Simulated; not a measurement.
# NEr, PBE: a self-consistent calculation at fixed positions

Program: an electronic-structure code (development build), plane waves with its own PAW datasets. The cell is strained, with displaced atoms. It was generated, and needn't be a real material.

## Input

Lengths are in Å, energies in eV and positions fractional. Keys for the starting density, mixing and convergence are left out.

```yaml
crystal:
  lattice:
    - [0.00219, 2.36714, 2.365575]
    - [2.370968, -0.001835, 2.369599]
    - [2.370763, 2.370959, -0.00163]
  atoms:
    - { symbol: "N", position: [0.440976, 0.495386, 0.558648] }
    - { symbol: Er, position: [0.058958, 0.955689, 0.957493] }
kpoints:
  mp_grid: { grid: [7, 7, 7], shift: [0.5, 0.0, 0.0] }
magnetization:
  spin_polarized: false
scf:
  occupations: { method: fermi_dirac }
  lower_state_search: "off"
hamiltonian:
  pseudopotentials: { kind: paw }
  xc: pbe
basis:
  ecutwfc: 420
```

## Result

- Free energy: -12472.2480 eV per cell, -6236.1240 eV per atom (its zero depends on the PAW datasets)
- Energy extrapolated to zero smearing: -12472.0328 eV per cell
- Valence electrons: 27
- k-points at the start of the run: 172
- Spin: not polarised

Electrons near each atom are the smooth valence density's integral over a sphere (radii in Å: N 1.02, Er 1.40). The spheres may overlap, only waves up to 11 Å⁻¹ are summed, and the values aren't ionic charges.

| Atom | Electrons |
|---|---|
| N 1 | 4.93 |
| Er 2 | 20.44 |

Long-wave Fourier components of the smooth valence density, as its integral over the cell times exp(-iG·r), in electrons:

| h k l | d, Å | Re | Im |
|---|---|---|---|
| 0 1 0 | 2.738 | 9.89 | 3.66 |
| 0 0 1 | 2.738 | 10.2 | 4.77 |
| 1 1 1 | 2.735 | 10.2 | 2.27 |
| 1 0 0 | 2.732 | 9.71 | -6.11 |
| 1 0 1 | 2.370 | 14.8 | -1.24 |
| 0 1 1 | 2.370 | 12.9 | 5.31 |
| 1 1 0 | 2.368 | 14.6 | -0.02 |
| 0 1 -1 | 1.677 | 9.26 | 0.64 |
| 1 1 2 | 1.677 | 8.51 | 2.93 |
| 1 2 1 | 1.676 | 8.55 | 3.56 |
| 1 -1 0 | 1.675 | 7.65 | -4.33 |
| 1 0 -1 | 1.674 | 7.42 | -3.78 |
| 2 1 1 | 1.673 | 9.08 | -0.99 |
| 1 0 2 | 1.430 | 5.14 | 1.28 |

This state isn't known to be the ground state.
